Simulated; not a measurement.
# Al2Ge2Ho, PBE: a self-consistent calculation at fixed positions

Program: an electronic-structure code (development build), plane waves with its own PAW datasets. The cell is a crystal's, with a point defect. It was generated, and needn't be a real material.

## Input

Lengths are in Å, energies in eV and positions fractional. Keys for the starting density, mixing and convergence are left out.

```yaml
crystal:
  lattice:
    - [4.161245, -0.004679, 0.035119]
    - [-2.084675, 3.578822, -0.032731]
    - [0.055844, -0.027857, 6.558456]
  atoms:
    - { symbol: Al, position: [0.334, 0.63133, 0.64029] }
    - { symbol: Ge, position: [0.740694, 0.392248, 0.357384] }
    - { symbol: Ho, position: [0.03727, 0.02186, 0.988994] }
    - { symbol: Al, position: [0.30197, 0.664801, 0.21072] }
    - { symbol: Ge, position: [0.661877, 0.307858, 0.753292] }
kpoints:
  mp_grid: { grid: [5, 5, 3], shift: [0.0, 0.0, 0.5] }
magnetization:
  spin_polarized: false
scf:
  occupations: { method: fermi_dirac }
  lower_state_search: "off"
hamiltonian:
  pseudopotentials: { kind: paw }
  xc: pbe
basis:
  ecutwfc: 420
```

## Result

- Free energy: -20982.0046 eV per cell, -4196.4009 eV per atom (its zero depends on the PAW datasets)
- Energy extrapolated to zero smearing: -20981.6616 eV per cell
- Valence electrons: 55
- k-points at the start of the run: 38
- Spin: not polarised

Electrons near each atom are the smooth valence density's integral over a sphere (radii in Å: Al 1.40, Ge 1.40, Ho 1.40). The spheres may overlap, only waves up to 11 Å⁻¹ are summed, and the values aren't ionic charges.

| Atom | Electrons |
|---|---|
| Al 1 | 2.15 |
| Ge 2 | 13.08 |
| Ho 3 | 19.15 |
| Al 4 | 2.42 |
| Ge 5 | 13.28 |

Long-wave Fourier components of the smooth valence density, as its integral over the cell times exp(-iG·r), in electrons:

| h k l | d, Å | Re | Im |
|---|---|---|---|
| 0 0 1 | 6.558 | 10.2 | 3.64 |
| 1 -1 0 | 3.600 | 1.54 | -17.0 |
| 1 0 0 | 3.593 | 7.77 | 14.4 |
| 0 1 0 | 3.576 | 1.83 | -17.2 |
| 0 0 2 | 3.279 | 1.03 | 11.4 |
| 1 -1 1 | 3.181 | 19.2 | 3.03 |
| 1 0 1 | 3.165 | 13.3 | -13.1 |
| 0 1 -1 | 3.151 | 13.9 | -1.84 |
| 1 0 -1 | 3.138 | 14.6 | -5.18 |
| 1 -1 -1 | 3.131 | 15.6 | 3.63 |
| 0 1 1 | 3.129 | 23.4 | 5.12 |
| 1 -1 2 | 2.447 | 25.1 | 3.73 |
| 1 0 2 | 2.435 | 7.43 | -10.7 |
| 0 1 -2 | 2.427 | 10.0 | 12.3 |

This state isn't known to be the ground state.
